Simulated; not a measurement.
# GeTe, BLYP: a self-consistent calculation at fixed positions

Program: an electronic-structure code (development build), plane waves with its own PAW datasets. The cell matches entry 1539475 of the Crystallography Open Database, at 1.020 times its volume per atom.

## Input

Lengths are in Å, energies in eV and positions fractional. Keys for the starting density, mixing and convergence are left out.

```yaml
crystal:
  lattice:
    - [0.0, 3.02600486, 3.02600486]
    - [3.02600486, 0.0, 3.02600486]
    - [3.02600486, 3.02600486, 0.0]
  atoms:
    - { symbol: Ge, position: [0.0, 0.0, 0.0] }
    - { symbol: Te, position: [0.5, 0.5, 0.5] }
kpoints:
  mp_grid: { grid: [5, 5, 5], shift: [0.0, 0.0, 0.0] }
magnetization:
  spin_polarized: false
scf:
  occupations: { method: fermi_dirac, width: 0.0152 }
  lower_state_search: "off"
hamiltonian:
  pseudopotentials: { kind: paw }
  xc: blyp
basis:
  ecutwfc: 420
```

## Result

- Free energy: -11302.4498 eV per cell, -5651.2249 eV per atom (its zero depends on the PAW datasets)
- Energy extrapolated to zero smearing: -11302.4498 eV per cell
- Valence electrons: 30
- k-points at the start of the run: 10
- Spin: not polarised

Electrons near each atom are the smooth valence density's integral over a sphere (radii in Å: Ge 1.40, Te 1.40). The spheres may overlap, only waves up to 11 Å⁻¹ are summed, and the values aren't ionic charges.

| Atom | Electrons |
|---|---|
| Ge 1 | 12.54 |
| Te 2 | 14.10 |

Long-wave Fourier components of the smooth valence density, as its integral over the cell times exp(-iG·r), in electrons:

| h k l | d, Å | Re | Im |
|---|---|---|---|
| 0 0 1 | 3.494 | -0.23 | 0.00 |
| 0 1 0 | 3.494 | -0.23 | 0.00 |
| 1 0 0 | 3.494 | -0.23 | 0.00 |
| 1 1 1 | 3.494 | -0.23 | 0.00 |
| 0 1 1 | 3.026 | 19.1 | 0.00 |
| 1 0 1 | 3.026 | 19.1 | 0.00 |
| 1 1 0 | 3.026 | 19.1 | 0.00 |
| 0 1 -1 | 2.140 | 14.2 | 0.00 |
| 1 0 -1 | 2.140 | 14.2 | 0.00 |
| 1 1 2 | 2.140 | 14.2 | 0.00 |
| 1 2 1 | 2.140 | 14.2 | 0.00 |
| 1 -1 0 | 2.140 | 14.2 | 0.00 |
| 2 1 1 | 2.140 | 14.2 | 0.00 |
| 0 1 2 | 1.825 | 1.54 | 0.00 |

This state isn't known to be the ground state.
